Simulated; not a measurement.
# Cr2O2Br2, r2SCAN +U: a self-consistent calculation at fixed positions

Program: an electronic-structure code (development build), plane waves with its own PAW datasets. The cell is strained, with displaced atoms. It was generated, and needn't be a real material.

## Input

Lengths are in Å, energies in eV and positions fractional. Keys for the starting density, mixing and convergence are left out.

```yaml
crystal:
  lattice:
    - [3.737282, 0.013479, 0.027999]
    - [0.011277, 3.120218, -0.017775]
    - [0.060593, -0.045977, 8.072519]
  atoms:
    - { symbol: Cr, position: [0.215152, 0.219855, 0.116585] }
    - { symbol: Cr, position: [0.639817, 0.733552, 0.879754] }
    - { symbol: O, position: [0.222087, 0.771576, 0.947152] }
    - { symbol: O, position: [0.722965, 0.191644, 0.045606] }
    - { symbol: Br, position: [0.230052, 0.713127, 0.315869] }
    - { symbol: Br, position: [0.730884, 0.279483, 0.691676] }
kpoints:
  mp_grid: { grid: [5, 6, 3], shift: [0.5, 0.0, 0.5] }
magnetization:
  spin_polarized: true
scf:
  occupations: { method: fermi_dirac }
hamiltonian:
  pseudopotentials: { kind: paw }
  xc: r2scan
  hubbard:
    projectors: all-electron-ortho-atomic
    sites: [{ species: Cr, l: d, u_eff: 3.07 }]
basis:
  ecutwfc: 500
```

## Result

- Free energy: -13486.8737 eV per cell, -2247.8123 eV per atom (its zero depends on the PAW datasets)
- Energy extrapolated to zero smearing: -13486.8736 eV per cell
- Valence electrons: 54
- k-points at the start of the run: 46
- Spin: collinear
- Total spin moment of the cell: about 6.0 μB

Electrons near each atom are the smooth valence density's integral over a sphere (radii in Å: Cr 1.40, O 0.95, Br 1.40). The spheres may overlap, only waves up to 11 Å⁻¹ are summed, and the values aren't ionic charges. The spin moments are the program's own, from other spheres that don't overlap.

| Atom | Electrons | Spin moment, μB |
|---|---|---|
| Cr 1 | 14.15 | 2.46 |
| Cr 2 | 14.86 | 2.05 |
| O 3 | 5.94 | 0.01 |
| O 4 | 5.83 | -0.01 |
| Br 5 | 6.43 | -0.01 |
| Br 6 | 6.53 | -0.01 |

Long-wave Fourier components of the smooth valence density, as its integral over the cell times exp(-iG·r), in electrons:

| h k l | d, Å | Re | Im |
|---|---|---|---|
| 0 0 1 | 8.071 | 25.5 | 0.58 |
| 0 0 2 | 4.036 | 4.00 | 0.74 |
| 1 0 0 | 3.737 | -4.41 | -2.10 |
| 1 0 1 | 3.411 | -18.4 | -7.56 |
| 1 0 -1 | 3.372 | 12.2 | 4.69 |
| 0 1 0 | 3.120 | 1.79 | 0.38 |
| 0 1 -1 | 2.921 | 12.9 | 2.00 |
| 0 1 1 | 2.899 | -6.70 | -1.91 |
| 1 0 2 | 2.763 | -7.27 | -6.65 |
| 1 0 -2 | 2.722 | 7.00 | 5.75 |
| 0 0 3 | 2.691 | -1.49 | -0.30 |
| 0 1 -2 | 2.482 | 25.3 | 2.65 |
| 0 1 2 | 2.455 | -20.4 | -3.08 |
| 1 1 0 | 2.404 | -2.41 | -6.26 |

This state isn't known to be the ground state.
